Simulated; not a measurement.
# NaScF2, r2SCAN: a self-consistent calculation at fixed positions

Program: an electronic-structure code (development build), plane waves with its own PAW datasets. The cell is a known structure type with other elements put in, at an estimated volume. It was generated, and needn't be a real material.

## Input

Lengths are in Å, energies in eV and positions fractional. Keys for the starting density, mixing and convergence are left out.

```yaml
crystal:
  lattice:
    - [3.250315, 0.0, 0.0]
    - [-1.625157, 2.814859, 0.0]
    - [0.0, -1.876569, 5.56776]
  atoms:
    - { symbol: Na, position: [0.5, 0.0, 0.5] }
    - { symbol: Sc, position: [0.0, 0.0, 0.0] }
    - { symbol: F, position: [0.262, 0.524, 0.786] }
    - { symbol: F, position: [0.738, 0.476, 0.214] }
kpoints:
  mp_grid: { grid: [6, 7, 3], shift: [0.5, 0.0, 0.5] }
magnetization:
  spin_polarized: false
scf:
  occupations: { method: fermi_dirac }
  lower_state_search: "off"
hamiltonian:
  pseudopotentials: { kind: paw }
  xc: r2scan
basis:
  ecutwfc: 500
```

## Result

- Free energy: -5252.0058 eV per cell, -1313.0015 eV per atom (its zero depends on the PAW datasets)
- Energy extrapolated to zero smearing: -5251.9716 eV per cell
- Valence electrons: 34
- k-points at the start of the run: 63
- Spin: not polarised

Electrons near each atom are the smooth valence density's integral over a sphere (radii in Å: Na 1.40, Sc 1.40, F 0.96). The spheres may overlap, only waves up to 11 Å⁻¹ are summed, and the values aren't ionic charges.

| Atom | Electrons |
|---|---|
| Na 1 | 8.40 |
| Sc 2 | 9.86 |
| F 3 | 6.77 |
| F 4 | 6.77 |

Long-wave Fourier components of the smooth valence density, as its integral over the cell times exp(-iG·r), in electrons:

| h k l | d, Å | Re | Im |
|---|---|---|---|
| 0 0 1 | 5.568 | 4.00 | 0.00 |
| 0 0 2 | 2.784 | 3.03 | 0.00 |
| 0 1 -1 | 2.776 | -1.24 | 0.00 |
| 1 0 0 | 2.776 | -1.24 | 0.00 |
| 1 -1 0 | 2.776 | -1.24 | 0.00 |
| 0 1 0 | 2.667 | 1.99 | 0.00 |
| 1 0 -1 | 2.667 | 2.00 | 0.00 |
| 1 -1 1 | 2.667 | 1.99 | 0.00 |
| 0 1 -2 | 2.334 | 19.8 | 0.00 |
| 1 -1 -1 | 2.334 | 19.8 | 0.00 |
| 1 0 1 | 2.334 | 19.8 | 0.00 |
| 0 1 1 | 2.153 | -4.14 | 0.00 |
| 1 0 -2 | 2.153 | -4.14 | 0.00 |
| 1 -1 2 | 2.153 | -4.14 | 0.00 |

This state isn't known to be the ground state.
